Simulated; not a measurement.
# Au4I4, r2SCAN: a self-consistent calculation at fixed positions

Program: an electronic-structure code (development build), plane waves with its own PAW datasets. The cell is strained, with displaced atoms. It was generated, and needn't be a real material.

## Input

Lengths are in Å, energies in eV and positions fractional. Keys for the starting density, mixing and convergence are left out.

```yaml
crystal:
  lattice:
    - [4.225832, -0.13799, -0.037006]
    - [-0.13799, 4.524821, -0.042153]
    - [-0.116802, -0.133047, 13.467795]
  atoms:
    - { symbol: Au, position: [0.989288, 0.996438, 0.0009] }
    - { symbol: Au, position: [0.48589, 0.01508, 0.50478] }
    - { symbol: Au, position: [0.499643, 0.504787, 0.001477] }
    - { symbol: Au, position: [0.997231, 0.496629, 0.498805] }
    - { symbol: I, position: [0.255738, 0.248719, 0.153344] }
    - { symbol: I, position: [0.247445, 0.236224, 0.654353] }
    - { symbol: I, position: [0.746347, 0.752412, 0.347211] }
    - { symbol: I, position: [0.738221, 0.759476, 0.841625] }
kpoints:
  mp_grid: { grid: [4, 4, 2], shift: [0.5, 0.0, 0.0] }
magnetization:
  spin_polarized: false
scf:
  occupations: { method: fermi_dirac }
  lower_state_search: "off"
hamiltonian:
  pseudopotentials: { kind: paw }
  xc: r2scan
basis:
  ecutwfc: 500
```

## Result

- Free energy: -82766.5708 eV per cell, -10345.8214 eV per atom (its zero depends on the PAW datasets)
- Energy extrapolated to zero smearing: -82766.5708 eV per cell
- Valence electrons: 144
- k-points at the start of the run: 16
- Spin: not polarised

Electrons near each atom are the smooth valence density's integral over a sphere (radii in Å: Au 1.40, I 1.40). The spheres may overlap, only waves up to 11 Å⁻¹ are summed, and the values aren't ionic charges.

| Atom | Electrons |
|---|---|
| Au 1 | 17.90 |
| Au 2 | 17.88 |
| Au 3 | 17.84 |
| Au 4 | 17.82 |
| I 5 | 15.17 |
| I 6 | 15.17 |
| I 7 | 15.11 |
| I 8 | 15.14 |

Long-wave Fourier components of the smooth valence density, as its integral over the cell times exp(-iG·r), in electrons:

| h k l | d, Å | Re | Im |
|---|---|---|---|
| 0 0 1 | 13.464 | -0.38 | 0.52 |
| 0 0 2 | 6.732 | 46.5 | -1.52 |
| 0 1 0 | 4.517 | 2.15 | -0.92 |
| 0 0 3 | 4.488 | -0.19 | -1.25 |
| 0 1 -1 | 4.309 | 0.00 | 0.09 |
| 0 1 1 | 4.257 | -0.37 | 3.93 |
| 1 0 0 | 4.219 | -1.45 | -0.11 |
| 1 0 -1 | 4.047 | -0.68 | 2.02 |
| 1 0 1 | 4.005 | -0.93 | 1.02 |
| 0 1 -2 | 3.786 | 43.6 | -0.20 |
| 0 1 2 | 3.717 | -44.8 | -2.53 |
| 1 0 -2 | 3.605 | 43.6 | -0.85 |
| 1 0 2 | 3.546 | -42.0 | -0.24 |
| 0 0 4 | 3.366 | 18.7 | -2.64 |

This state isn't known to be the ground state.
